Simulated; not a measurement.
# Ba2Ti2O6, PBE: a self-consistent calculation at fixed positions

Program: an electronic-structure code (development build), plane waves with its own PAW datasets. The cell matches entry 1507756 of the Crystallography Open Database, at 0.978 times its volume per atom.

## Input

Lengths are in Å, energies in eV and positions fractional. Keys for the starting density, mixing and convergence are left out.

```yaml
crystal:
  lattice:
    - [3.97075596, 3.97075596, 0.0]
    - [3.97075596, -3.97075596, 0.0]
    - [0.0, 0.0, 3.98773137]
  atoms:
    - { symbol: Ba, position: [0.0, 0.0, 0.0] }
    - { symbol: Ba, position: [0.5, 0.5, 0.0] }
    - { symbol: Ti, position: [0.0, 0.5, 0.482] }
    - { symbol: Ti, position: [0.5, 0.0, 0.482] }
    - { symbol: O, position: [0.0, 0.5, 0.016] }
    - { symbol: O, position: [0.5, 0.0, 0.016] }
    - { symbol: O, position: [0.25, 0.25, 0.515] }
    - { symbol: O, position: [0.75, 0.75, 0.515] }
    - { symbol: O, position: [0.25, 0.75, 0.515] }
    - { symbol: O, position: [0.75, 0.25, 0.515] }
kpoints:
  mp_grid: { grid: [3, 3, 5], shift: [0.0, 0.0, 0.5] }
magnetization:
  spin_polarized: false
scf:
  occupations: { method: cold, width: 0.1275 }
hamiltonian:
  pseudopotentials: { kind: paw }
  xc: pbe
basis:
  ecutwfc: 420
```

## Result

- Free energy: -20319.0688 eV per cell, -2031.9069 eV per atom (its zero depends on the PAW datasets)
- Energy extrapolated to zero smearing: -20319.0688 eV per cell
- Valence electrons: 80
- k-points at the start of the run: 9
- Spin: not polarised

Electrons near each atom are the smooth valence density's integral over a sphere (radii in Å: Ba 1.40, Ti 1.40, O 0.95). The spheres may overlap, only waves up to 11 Å⁻¹ are summed, and the values aren't ionic charges.

| Atom | Electrons |
|---|---|
| Ba 1 | 7.46 |
| Ba 2 | 7.46 |
| Ti 3 | 11.88 |
| Ti 4 | 11.88 |
| O 5 | 5.73 |
| O 6 | 5.73 |
| O 7 | 5.72 |
| O 8 | 5.72 |
| O 9 | 5.72 |
| O 10 | 5.72 |

Long-wave Fourier components of the smooth valence density, as its integral over the cell times exp(-iG·r), in electrons:

| h k l | d, Å | Re | Im |
|---|---|---|---|
| 0 0 1 | 3.988 | -16.9 | -1.08 |
| 1 1 0 | 3.971 | -17.0 | 0.00 |
| 1 -1 0 | 3.971 | -17.0 | 0.00 |
| 1 1 1 | 2.814 | 11.0 | 2.46 |
| 1 1 -1 | 2.814 | 11.0 | -2.46 |
| 1 -1 1 | 2.814 | 11.0 | 2.46 |
| 1 -1 -1 | 2.814 | 11.0 | -2.46 |
| 0 2 0 | 2.808 | 11.0 | 0.00 |
| 2 0 0 | 2.808 | 11.0 | 0.00 |
| 2 0 1 | 2.296 | 13.9 | -3.40 |
| 2 0 -1 | 2.296 | 13.9 | 3.40 |
| 0 2 1 | 2.296 | 13.9 | -3.40 |
| 0 2 -1 | 2.296 | 13.9 | 3.40 |
| 0 0 2 | 1.994 | 28.9 | -1.42 |

This state isn't known to be the ground state.
